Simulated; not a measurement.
# TlNO2, PBE: a self-consistent calculation at fixed positions

Program: an electronic-structure code (development build), plane waves with its own PAW datasets. The cell is a known structure type with other elements put in, at an estimated volume. It was generated, and needn't be a real material.

## Input

Lengths are in Å, energies in eV and positions fractional. Keys for the starting density, mixing and convergence are left out.

```yaml
crystal:
  lattice:
    - [-1.856855, 3.252807, 2.73363]
    - [3.71371, 0.0, 0.0]
    - [1.856855, 3.252807, -2.73363]
  atoms:
    - { symbol: Tl, position: [0.0, 0.0, 0.0] }
    - { symbol: "N", position: [0.4, 0.4, 0.6] }
    - { symbol: O, position: [0.667, 0.5, 0.667] }
    - { symbol: O, position: [0.333, 0.5, 0.333] }
kpoints:
  mp_grid: { grid: [4, 6, 4], shift: [0.0, 0.5, 0.0] }
magnetization:
  spin_polarized: false
scf:
  occupations: { method: fermi_dirac }
  lower_state_search: "off"
hamiltonian:
  pseudopotentials: { kind: paw }
  xc: pbe
basis:
  ecutwfc: 420
```

## Result

- Free energy: -12958.3575 eV per cell, -3239.5894 eV per atom (its zero depends on the PAW datasets)
- Energy extrapolated to zero smearing: -12958.3449 eV per cell
- Valence electrons: 30
- k-points at the start of the run: 30
- Spin: not polarised

Electrons near each atom are the smooth valence density's integral over a sphere (radii in Å: Tl 1.40, N 1.02, O 0.95). The spheres may overlap, only waves up to 11 Å⁻¹ are summed, and the values aren't ionic charges.

| Atom | Electrons |
|---|---|
| Tl 1 | 11.29 |
| N 2 | 6.40 |
| O 3 | 6.02 |
| O 4 | 6.02 |

Long-wave Fourier components of the smooth valence density, as its integral over the cell times exp(-iG·r), in electrons:

| h k l | d, Å | Re | Im |
|---|---|---|---|
| 0 0 1 | 4.186 | 0.97 | 2.20 |
| 1 0 0 | 4.186 | 0.97 | -2.20 |
| 1 0 1 | 3.253 | 6.10 | 0.00 |
| 0 1 1 | 3.225 | 15.4 | 0.00 |
| 1 -1 0 | 3.225 | 15.4 | 0.00 |
| 0 1 0 | 3.072 | -4.34 | -1.92 |
| 1 -1 -1 | 3.072 | -4.34 | -1.92 |
| 1 0 -1 | 2.734 | 15.0 | 2.80 |
| 0 1 2 | 2.233 | 6.43 | 1.42 |
| 1 1 1 | 2.233 | 6.43 | -1.42 |
| 1 -1 1 | 2.233 | 6.43 | 1.42 |
| 2 -1 0 | 2.233 | 6.43 | -1.42 |
| 0 0 2 | 2.093 | 1.40 | -1.96 |
| 2 0 0 | 2.093 | 1.40 | 1.96 |

This state isn't known to be the ground state.
